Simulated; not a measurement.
# Al7, a composed functional: a self-consistent calculation at fixed positions

Program: an electronic-structure code (development build), plane waves with its own PAW datasets. The cell is a known structure type with other elements put in, then strained and with its atoms displaced. It was generated, and needn't be a real material.

## Input

Lengths are in Å, energies in eV and positions fractional. Keys for the starting density, mixing and convergence are left out.

```yaml
crystal:
  lattice:
    - [3.512965, -0.049904, -0.009607]
    - [-1.794917, 1.094672, 8.804784]
    - [1.799701, -3.066896, -0.024102]
  atoms:
    - { symbol: Al, position: [0.136085, 0.381277, 0.132564] }
    - { symbol: Al, position: [0.841411, 0.603227, 0.875963] }
    - { symbol: Al, position: [0.20252, 0.657361, 0.23831] }
    - { symbol: Al, position: [0.773602, 0.349018, 0.786557] }
    - { symbol: Al, position: [0.292487, 0.874377, 0.278119] }
    - { symbol: Al, position: [0.705228, 0.12293, 0.699112] }
    - { symbol: Al, position: [0.99223, 0.994639, 0.006759] }
kpoints:
  mp_grid: { grid: [6, 2, 6], shift: [0.5, 0.0, 0.5] }
magnetization:
  spin_polarized: false
scf:
  occupations: { method: gaussian, width: 0.1759 }
  lower_state_search: "off"
hamiltonian:
  pseudopotentials: { kind: paw }
  xc:
    exchange: { pbe: { weight: 1.0, kappa: 1.001, mu: 0.142 } }
    correlation: pbe
basis:
  ecutwfc: 420
```

## Result

- Free energy: -3663.7652 eV per cell, -523.3950 eV per atom (its zero depends on the PAW datasets)
- Energy extrapolated to zero smearing: -3663.7441 eV per cell
- Valence electrons: 21
- k-points at the start of the run: 36
- Spin: not polarised

Electrons near each atom are the smooth valence density's integral over a sphere (radii in Å: Al 1.40). The spheres may overlap, only waves up to 11 Å⁻¹ are summed, and the values aren't ionic charges.

| Atom | Electrons |
|---|---|
| Al 1 | 3.11 |
| Al 2 | 3.11 |
| Al 3 | 3.38 |
| Al 4 | 3.50 |
| Al 5 | 2.88 |
| Al 6 | 2.78 |
| Al 7 | 2.98 |

Long-wave Fourier components of the smooth valence density, as its integral over the cell times exp(-iG·r), in electrons:

| h k l | d, Å | Re | Im |
|---|---|---|---|
| 0 1 0 | 8.793 | -0.64 | -0.01 |
| 0 2 0 | 4.396 | 0.92 | 0.21 |
| 1 -1 1 | 3.062 | 1.50 | -0.06 |
| 0 0 1 | 3.017 | 1.23 | -0.08 |
| 1 0 1 | 2.991 | -1.64 | -0.07 |
| 1 0 0 | 2.986 | 1.08 | 0.10 |
| 0 1 -1 | 2.971 | -1.45 | 0.06 |
| 0 3 0 | 2.931 | 1.36 | 0.03 |
| 1 -1 0 | 2.928 | -1.26 | -0.10 |
| 1 -2 1 | 2.802 | 0.56 | 0.07 |
| 0 1 1 | 2.748 | 0.54 | -0.07 |
| 1 1 0 | 2.736 | 0.51 | -0.03 |
| 0 2 -1 | 2.649 | -0.01 | 0.05 |
| 1 1 1 | 2.647 | 0.03 | -0.08 |

This state isn't known to be the ground state.
